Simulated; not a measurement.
# Mg4S4, PBEsol: a self-consistent calculation at fixed positions

Program: an electronic-structure code (development build), plane waves with its own PAW datasets. The cell is a slab in vacuum. It was generated, and needn't be a real material.

## Input

Lengths are in Å, energies in eV and positions fractional. Keys for the starting density, mixing and convergence are left out.

```yaml
crystal:
  lattice:
    - [3.718484, 0.0, 0.0]
    - [-0.002722, -3.738258, 0.0]
    - [0.0, 0.0, 24.99960415]
  atoms:
    - { symbol: Mg, position: [0.744057, 0.25408, 0.34000538] }
    - { symbol: Mg, position: [0.27097, 0.739926, 0.4429821] }
    - { symbol: Mg, position: [0.767303, 0.268949, 0.55296804] }
    - { symbol: Mg, position: [0.269615, 0.72821, 0.65453207] }
    - { symbol: S, position: [0.251401, 0.773496, 0.34141265] }
    - { symbol: S, position: [0.73099, 0.243383, 0.44297281] }
    - { symbol: S, position: [0.252478, 0.752417, 0.55060891] }
    - { symbol: S, position: [0.734158, 0.251714, 0.65999462] }
kpoints:
  mp_grid: { grid: [5, 5, 1], shift: [0.5, 0.0, 0.0] }
magnetization:
  spin_polarized: false
scf:
  occupations: { method: fermi_dirac }
  lower_state_search: "off"
hamiltonian:
  pseudopotentials: { kind: paw }
  xc: pbesol
efield:
  axis: 3
  dipole_correction: true
  amplitude: -0.005
basis:
  ecutwfc: 420
```

## Result

- Free energy: -11198.4712 eV per cell, -1399.8089 eV per atom (its zero depends on the PAW datasets)
- Energy extrapolated to zero smearing: -11198.4712 eV per cell
- Valence electrons: 64
- k-points at the start of the run: 13
- Spin: not polarised

Electrons near each atom are the smooth valence density's integral over a sphere (radii in Å: Mg 1.40, S 1.32). The spheres may overlap, only waves up to 11 Å⁻¹ are summed, and the values aren't ionic charges.

| Atom | Electrons |
|---|---|
| Mg 1 | 8.86 |
| Mg 2 | 8.98 |
| Mg 3 | 8.90 |
| Mg 4 | 8.87 |
| S 5 | 5.37 |
| S 6 | 5.41 |
| S 7 | 5.41 |
| S 8 | 5.35 |

Long-wave Fourier components of the smooth valence density, as its integral over the cell times exp(-iG·r), in electrons:

| h k l | d, Å | Re | Im |
|---|---|---|---|
| 0 0 1 | 25.000 | -47.2 | -0.62 |
| 0 0 2 | 12.500 | 11.5 | 0.54 |
| 0 0 3 | 8.333 | 13.9 | 0.06 |
| 0 0 4 | 6.250 | -13.4 | -0.37 |
| 0 0 5 | 5.000 | -2.58 | 0.01 |
| 0 0 6 | 4.167 | 11.4 | 0.34 |
| 0 1 0 | 3.738 | -1.96 | -0.06 |
| 1 0 0 | 3.719 | -2.34 | 0.02 |
| 0 1 1 | 3.697 | -2.13 | -1.57 |
| 0 1 -1 | 3.697 | 5.27 | 1.17 |
| 1 0 1 | 3.678 | 5.25 | 0.15 |
| 1 0 -1 | 3.678 | -2.17 | 0.27 |
| 0 1 2 | 3.582 | 1.53 | 2.15 |
| 0 1 -2 | 3.582 | -2.88 | -1.11 |

This state isn't known to be the ground state.
